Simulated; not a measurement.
# Cd2Nd4Rh4, r2SCAN: a self-consistent calculation at fixed positions

Program: an electronic-structure code (development build), plane waves with its own PAW datasets. The cell is a known structure type with other elements put in, then strained and with its atoms displaced. It was generated, and needn't be a real material.

## Input

Lengths are in Å, energies in eV and positions fractional. Keys for the starting density, mixing and convergence are left out.

```yaml
crystal:
  lattice:
    - [7.90242, -0.028398, -0.016287]
    - [-0.028398, 7.863443, -0.058627]
    - [-0.008206, -0.029539, 3.973337]
  atoms:
    - { symbol: Cd, position: [0.999284, 0.022094, 0.029004] }
    - { symbol: Cd, position: [0.540631, 0.533756, 0.997935] }
    - { symbol: Nd, position: [0.197157, 0.691298, 0.456977] }
    - { symbol: Nd, position: [0.333855, 0.161618, 0.493074] }
    - { symbol: Nd, position: [0.835241, 0.327088, 0.428664] }
    - { symbol: Nd, position: [0.693085, 0.831249, 0.439304] }
    - { symbol: Rh, position: [0.352348, 0.867673, 0.0039] }
    - { symbol: Rh, position: [0.102718, 0.347921, 0.03133] }
    - { symbol: Rh, position: [0.603545, 0.152926, 0.008733] }
    - { symbol: Rh, position: [0.892359, 0.596726, 0.961373] }
kpoints:
  mp_grid: { grid: [3, 3, 5], shift: [0.0, 0.5, 0.0] }
magnetization:
  spin_polarized: false
scf:
  occupations: { method: gaussian, width: 0.0184 }
hamiltonian:
  pseudopotentials: { kind: paw }
  xc: r2scan
basis:
  ecutwfc: 500
```

## Result

- Free energy: -71571.3261 eV per cell, -7157.1326 eV per atom (its zero depends on the PAW datasets)
- Energy extrapolated to zero smearing: -71571.3182 eV per cell
- Valence electrons: 164
- k-points at the start of the run: 23
- Spin: not polarised

Electrons near each atom are the smooth valence density's integral over a sphere (radii in Å: Cd 1.40, Nd 1.40, Rh 1.40). The spheres may overlap, only waves up to 11 Å⁻¹ are summed, and the values aren't ionic charges.

| Atom | Electrons |
|---|---|
| Cd 1 | 18.80 |
| Cd 2 | 18.76 |
| Nd 3 | 11.57 |
| Nd 4 | 11.52 |
| Nd 5 | 11.62 |
| Nd 6 | 11.45 |
| Rh 7 | 16.30 |
| Rh 8 | 16.30 |
| Rh 9 | 16.20 |
| Rh 10 | 16.25 |

Long-wave Fourier components of the smooth valence density, as its integral over the cell times exp(-iG·r), in electrons:

| h k l | d, Å | Re | Im |
|---|---|---|---|
| 1 0 0 | 7.902 | 3.33 | 1.97 |
| 0 1 0 | 7.863 | 0.16 | -2.98 |
| 1 -1 0 | 5.594 | -7.21 | -3.99 |
| 1 1 0 | 5.554 | 0.07 | -16.5 |
| 0 0 1 | 3.973 | 49.8 | -13.0 |
| 2 0 0 | 3.951 | 13.8 | -3.28 |
| 0 2 0 | 3.931 | 4.13 | -9.05 |
| 0 1 -1 | 3.567 | 0.08 | 0.42 |
| 1 0 -1 | 3.556 | 2.16 | 5.74 |
| 1 0 1 | 3.544 | 2.64 | -0.33 |
| 2 -1 0 | 3.541 | 8.70 | 15.1 |
| 1 -2 0 | 3.530 | -5.08 | 1.09 |
| 0 1 1 | 3.525 | -6.32 | -7.03 |
| 2 1 0 | 3.520 | -15.6 | -5.12 |

This state isn't known to be the ground state.
